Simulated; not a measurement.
# As2Zn2CuO8, a composed functional: a self-consistent calculation at fixed positions

Program: an electronic-structure code (development build), plane waves with its own PAW datasets. The cell is strained, with displaced atoms. It was generated, and needn't be a real material.

## Input

Lengths are in Å, energies in eV and positions fractional. Keys for the starting density, mixing and convergence are left out.

```yaml
crystal:
  lattice:
    - [5.076411, 0.057693, -0.026428]
    - [0.455287, 6.53574, 0.082145]
    - [-2.03189, -1.642743, 4.674236]
  atoms:
    - { symbol: As, position: [0.871234, 0.274257, 0.122228] }
    - { symbol: As, position: [0.132604, 0.711881, 0.848667] }
    - { symbol: Zn, position: [0.218828, 0.180224, 0.7367] }
    - { symbol: Zn, position: [0.760897, 0.810229, 0.257146] }
    - { symbol: Cu, position: [0.503157, 0.505041, 0.487788] }
    - { symbol: O, position: [0.627299, 0.15567, 0.785733] }
    - { symbol: O, position: [0.373307, 0.839961, 0.198849] }
    - { symbol: O, position: [0.191439, 0.336479, 0.145737] }
    - { symbol: O, position: [0.81942, 0.655769, 0.879951] }
    - { symbol: O, position: [0.733474, 0.505119, 0.293418] }
    - { symbol: O, position: [0.282659, 0.500086, 0.718856] }
    - { symbol: O, position: [0.902983, 0.120982, 0.344555] }
    - { symbol: O, position: [0.086493, 0.871962, 0.65547] }
kpoints:
  mp_grid: { grid: [4, 3, 4], shift: [0.0, 0.5, 0.5] }
magnetization:
  spin_polarized: false
scf:
  occupations: { method: fermi_dirac }
  lower_state_search: "off"
hamiltonian:
  pseudopotentials: { kind: paw }
  xc: { exchange: { slater: 0.7, rpbe: 0.3 }, correlation: pbe }
basis:
  ecutwfc: 420
```

## Result

- Free energy: -27023.8841 eV per cell, -2078.7603 eV per atom (its zero depends on the PAW datasets)
- Energy extrapolated to zero smearing: -27023.8238 eV per cell
- Valence electrons: 121
- k-points at the start of the run: 24
- Spin: not polarised

Electrons near each atom are the smooth valence density's integral over a sphere (radii in Å: As 1.40, Zn 1.40, Cu 1.40, O 0.95). The spheres may overlap, only waves up to 11 Å⁻¹ are summed, and the values aren't ionic charges.

| Atom | Electrons |
|---|---|
| As 1 | 16.53 |
| As 2 | 16.95 |
| Zn 3 | 11.49 |
| Zn 4 | 11.75 |
| Cu 5 | 18.95 |
| O 6 | 5.68 |
| O 7 | 5.68 |
| O 8 | 5.78 |
| O 9 | 5.69 |
| O 10 | 5.76 |
| O 11 | 5.85 |
| O 12 | 5.72 |
| O 13 | 5.82 |

Long-wave Fourier components of the smooth valence density, as its integral over the cell times exp(-iG·r), in electrons:

| h k l | d, Å | Re | Im |
|---|---|---|---|
| 0 1 0 | 6.197 | -17.2 | 0.92 |
| 0 0 1 | 4.684 | -0.60 | -0.26 |
| 1 0 0 | 4.674 | 6.41 | 0.55 |
| 0 1 -1 | 4.478 | 12.5 | -1.97 |
| 1 0 -1 | 4.212 | -9.85 | -2.19 |
| 1 1 -1 | 3.950 | 5.97 | -1.37 |
| 1 -1 0 | 3.825 | 14.3 | 1.63 |
| 1 1 0 | 3.645 | 16.1 | -1.32 |
| 0 1 1 | 3.272 | 5.57 | -0.23 |
| 1 -1 -1 | 3.151 | -45.6 | 3.85 |
| 0 2 0 | 3.098 | -13.7 | -3.77 |
| 0 2 -1 | 3.068 | -55.3 | 1.02 |
| 1 2 -1 | 2.840 | 18.3 | -0.65 |
| 1 0 1 | 2.813 | 45.6 | 2.91 |

This state isn't known to be the ground state.
